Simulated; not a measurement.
# Ba3In2Cl2O5, PBE with spin-orbit coupling: a self-consistent calculation at fixed positions

Program: an electronic-structure code (development build), plane waves with its own PAW datasets. The cell is strained, with displaced atoms. It was generated, and needn't be a real material.

## Input

Lengths are in Å, energies in eV and positions fractional. Keys for the starting density, mixing and convergence are left out.

```yaml
crystal:
  lattice:
    - [-0.031875, 4.257815, 0.055733]
    - [4.126439, -0.031875, 0.059421]
    - [1.87243, 1.948971, -12.368104]
  atoms:
    - { symbol: Ba, position: [0.473711, 0.561194, 0.00049] }
    - { symbol: Ba, position: [0.297466, 0.348212, 0.310445] }
    - { symbol: Ba, position: [0.661664, 0.658145, 0.667895] }
    - { symbol: In, position: [0.076366, 0.077583, 0.848565] }
    - { symbol: In, position: [0.93881, 0.878524, 0.158898] }
    - { symbol: Cl, position: [0.25598, 0.293317, 0.563443] }
    - { symbol: Cl, position: [0.813827, 0.808198, 0.3906] }
    - { symbol: O, position: [0.567781, 0.08222, 0.805288] }
    - { symbol: O, position: [0.156944, 0.596192, 0.816109] }
    - { symbol: O, position: [0.403728, 0.887039, 0.197453] }
    - { symbol: O, position: [0.911917, 0.432471, 0.196676] }
    - { symbol: O, position: [0.001235, 0.974892, 0.009841] }
kpoints:
  mp_grid: { grid: [4, 5, 2], shift: [0.0, 0.0, 0.0] }
magnetization:
  noncollinear: true
  spin_orbit: true
scf:
  occupations: { method: fermi_dirac, width: 0.051 }
hamiltonian:
  pseudopotentials: { kind: paw_fr }
  xc: pbe
basis:
  ecutwfc: 420
```

## Result

- Free energy: -34069.4117 eV per cell, -2839.1176 eV per atom (its zero depends on the PAW datasets)
- Energy extrapolated to zero smearing: -34069.4117 eV per cell
- Valence electrons: 100
- k-points at the start of the run: 22
- Spin: spinor wavefunctions, with every site's spin moment under 0.01 μB

Electrons near each atom are the smooth valence density's integral over a sphere (radii in Å: Ba 1.40, In 1.40, Cl 1.28, O 0.95). The spheres may overlap, only waves up to 11 Å⁻¹ are summed, and the values aren't ionic charges.

| Atom | Electrons |
|---|---|
| Ba 1 | 7.38 |
| Ba 2 | 7.55 |
| Ba 3 | 7.41 |
| In 4 | 11.79 |
| In 5 | 12.34 |
| Cl 6 | 6.26 |
| Cl 7 | 6.29 |
| O 8 | 5.64 |
| O 9 | 5.65 |
| O 10 | 5.69 |
| O 11 | 5.79 |
| O 12 | 5.82 |

Long-wave Fourier components of the smooth valence density, as its integral over the cell times exp(-iG·r), in electrons:

| h k l | d, Å | Re | Im |
|---|---|---|---|
| 0 0 1 | 12.419 | 17.9 | -3.22 |
| 0 0 2 | 6.209 | -16.3 | 0.89 |
| 1 0 0 | 4.214 | 12.4 | -5.28 |
| 1 0 1 | 4.177 | 13.9 | -7.12 |
| 0 0 3 | 4.139 | -15.3 | 4.03 |
| 0 1 0 | 4.088 | 8.92 | 6.51 |
| 0 1 1 | 4.050 | 17.2 | 5.27 |
| 1 0 -1 | 3.827 | 5.33 | 3.08 |
| 1 0 2 | 3.745 | 6.50 | 0.86 |
| 0 1 -1 | 3.735 | 3.74 | 3.94 |
| 0 1 2 | 3.650 | 6.83 | 2.96 |
| 1 0 -2 | 3.276 | -7.80 | -1.47 |
| 0 1 -2 | 3.219 | -8.77 | -4.51 |
| 1 0 3 | 3.190 | -4.49 | 4.59 |

This state isn't known to be the ground state.
